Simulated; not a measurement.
# Sr2H2I2, r2SCAN0: a self-consistent calculation at fixed positions

Program: an electronic-structure code (development build), plane waves with its own PAW datasets. The cell is a known structure type with other elements put in, at an estimated volume, with no exact symmetry. It was generated, and needn't be a real material.

## Input

Lengths are in Å, energies in eV and positions fractional. Keys for the starting density, mixing and convergence are left out.

```yaml
crystal:
  lattice:
    - [4.27880363, 0.06369949, 0.00130162]
    - [0.06369949, 4.24301773, -0.04015424]
    - [0.00251538, -0.07762548, 8.32555681]
  atoms:
    - { symbol: Sr, position: [0.022866, 0.499892, 0.192632] }
    - { symbol: Sr, position: [0.483201, 0.962994, 0.834562] }
    - { symbol: H, position: [0.015806, 0.003065, 0.018041] }
    - { symbol: H, position: [0.504715, 0.434259, 0.025494] }
    - { symbol: I, position: [0.07824, 0.495891, 0.684269] }
    - { symbol: I, position: [0.487941, 0.960069, 0.286827] }
kpoints:
  mp_grid: { grid: [3, 3, 1], shift: [0, 0, 0] }
magnetization:
  spin_polarized: false
scf:
  occupations: { method: cold, width: 0.0702 }
hamiltonian:
  pseudopotentials: { kind: paw }
  xc: r2scan0
basis:
  ecutwfc: 500
```

## Result

The hybrid ran on the mesh above. Its free energy and density were then corrected to a 4×4×2 mesh, by adding the change that an r2SCAN run showed between the two meshes.

- Free energy: -22205.0603 eV per cell, -3700.8434 eV per atom (its zero depends on the PAW datasets)
- Valence electrons: 56
- k-points at the start of the run: 5
- Spin: not polarised

Electrons near each atom are the smooth valence density's integral over a sphere (radii in Å: Sr 1.40, H 0.66, I 1.40). The spheres may overlap, only waves up to 11 Å⁻¹ are summed, and the values aren't ionic charges.

| Atom | Electrons |
|---|---|
| Sr 1 | 8.06 |
| Sr 2 | 8.02 |
| H 3 | 0.65 |
| H 4 | 0.65 |
| I 5 | 15.23 |
| I 6 | 15.27 |

Long-wave Fourier components of the smooth valence density, as its integral over the cell times exp(-iG·r), in electrons:

| h k l | d, Å | Re | Im |
|---|---|---|---|
| 0 0 1 | 8.324 | -0.36 | -1.85 |
| 1 0 0 | 4.277 | -1.53 | -8.81 |
| 0 1 0 | 4.241 | -0.51 | 3.94 |
| 0 0 2 | 4.162 | -25.9 | -2.84 |
| 0 1 -1 | 3.808 | 1.05 | 11.9 |
| 1 0 1 | 3.806 | 1.72 | 13.0 |
| 1 0 -1 | 3.803 | -6.51 | -9.36 |
| 0 1 1 | 3.751 | 5.01 | -12.4 |
| 1 1 0 | 3.058 | -26.4 | 0.64 |
| 0 1 -2 | 2.999 | 1.83 | -21.9 |
| 1 0 2 | 2.985 | -1.40 | -13.4 |
| 1 0 -2 | 2.982 | 4.97 | 22.6 |
| 1 -1 0 | 2.968 | -26.0 | 7.54 |
| 0 1 2 | 2.943 | -2.83 | 15.6 |

This state isn't known to be the ground state.
